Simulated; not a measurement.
# P4Na4Zr4, PBE: a self-consistent calculation at fixed positions

Program: an electronic-structure code (development build), plane waves with its own PAW datasets. The cell is a known structure type with other elements put in, at an estimated volume. It was generated, and needn't be a real material.

## Input

Lengths are in Å, energies in eV and positions fractional. Keys for the starting density, mixing and convergence are left out.

```yaml
crystal:
  lattice:
    - [6.973248, 0.0, 0.0]
    - [0.0, 3.736951, 0.0]
    - [0.0, 0.0, 8.352688]
  atoms:
    - { symbol: P, position: [0.765, 0.25, 0.613] }
    - { symbol: P, position: [0.735, 0.75, 0.113] }
    - { symbol: P, position: [0.265, 0.25, 0.887] }
    - { symbol: P, position: [0.235, 0.75, 0.387] }
    - { symbol: Na, position: [0.126, 0.25, 0.544] }
    - { symbol: Na, position: [0.374, 0.75, 0.044] }
    - { symbol: Na, position: [0.626, 0.25, 0.956] }
    - { symbol: Na, position: [0.874, 0.75, 0.456] }
    - { symbol: Zr, position: [0.035, 0.25, 0.173] }
    - { symbol: Zr, position: [0.465, 0.75, 0.673] }
    - { symbol: Zr, position: [0.535, 0.25, 0.327] }
    - { symbol: Zr, position: [0.965, 0.75, 0.827] }
kpoints:
  mp_grid: { grid: [3, 5, 2], shift: [0.0, 0.5, 0.0] }
magnetization:
  spin_polarized: false
scf:
  occupations: { method: fermi_dirac, width: 0.0106 }
  lower_state_search: "off"
hamiltonian:
  pseudopotentials: { kind: paw }
  xc: pbe
basis:
  ecutwfc: 420
```

## Result

- Free energy: -25706.8769 eV per cell, -2142.2397 eV per atom (its zero depends on the PAW datasets)
- Energy extrapolated to zero smearing: -25706.8768 eV per cell
- Valence electrons: 104
- k-points at the start of the run: 12
- Spin: not polarised

Electrons near each atom are the smooth valence density's integral over a sphere (radii in Å: P 1.39, Na 1.40, Zr 1.40). The spheres may overlap, only waves up to 11 Å⁻¹ are summed, and the values aren't ionic charges.

| Atom | Electrons |
|---|---|
| P 1 | 4.63 |
| P 2 | 4.63 |
| P 3 | 4.63 |
| P 4 | 4.63 |
| Na 5 | 8.84 |
| Na 6 | 8.84 |
| Na 7 | 8.84 |
| Na 8 | 8.84 |
| Zr 9 | 9.90 |
| Zr 10 | 9.90 |
| Zr 11 | 9.90 |
| Zr 12 | 9.90 |

Long-wave Fourier components of the smooth valence density, as its integral over the cell times exp(-iG·r), in electrons:

| h k l | d, Å | Re | Im |
|---|---|---|---|
| 1 0 1 | 5.353 | -5.59 | 0.00 |
| 1 0 -1 | 5.353 | -5.59 | 0.00 |
| 0 0 2 | 4.176 | 9.34 | 0.00 |
| 1 0 2 | 3.583 | -5.83 | 0.00 |
| 1 0 -2 | 3.583 | 5.83 | 0.00 |
| 2 0 0 | 3.487 | 14.9 | 0.00 |
| 0 1 1 | 3.411 | -10.1 | 0.00 |
| 0 1 -1 | 3.411 | 10.1 | 0.00 |
| 2 0 1 | 3.218 | -3.13 | 0.00 |
| 2 0 -1 | 3.218 | 3.13 | 0.00 |
| 1 1 1 | 3.064 | 10.2 | 0.00 |
| 1 1 -1 | 3.064 | 10.2 | 0.00 |
| 1 -1 1 | 3.064 | -10.2 | 0.00 |
| 1 -1 -1 | 3.064 | -10.2 | 0.00 |

This state isn't known to be the ground state.
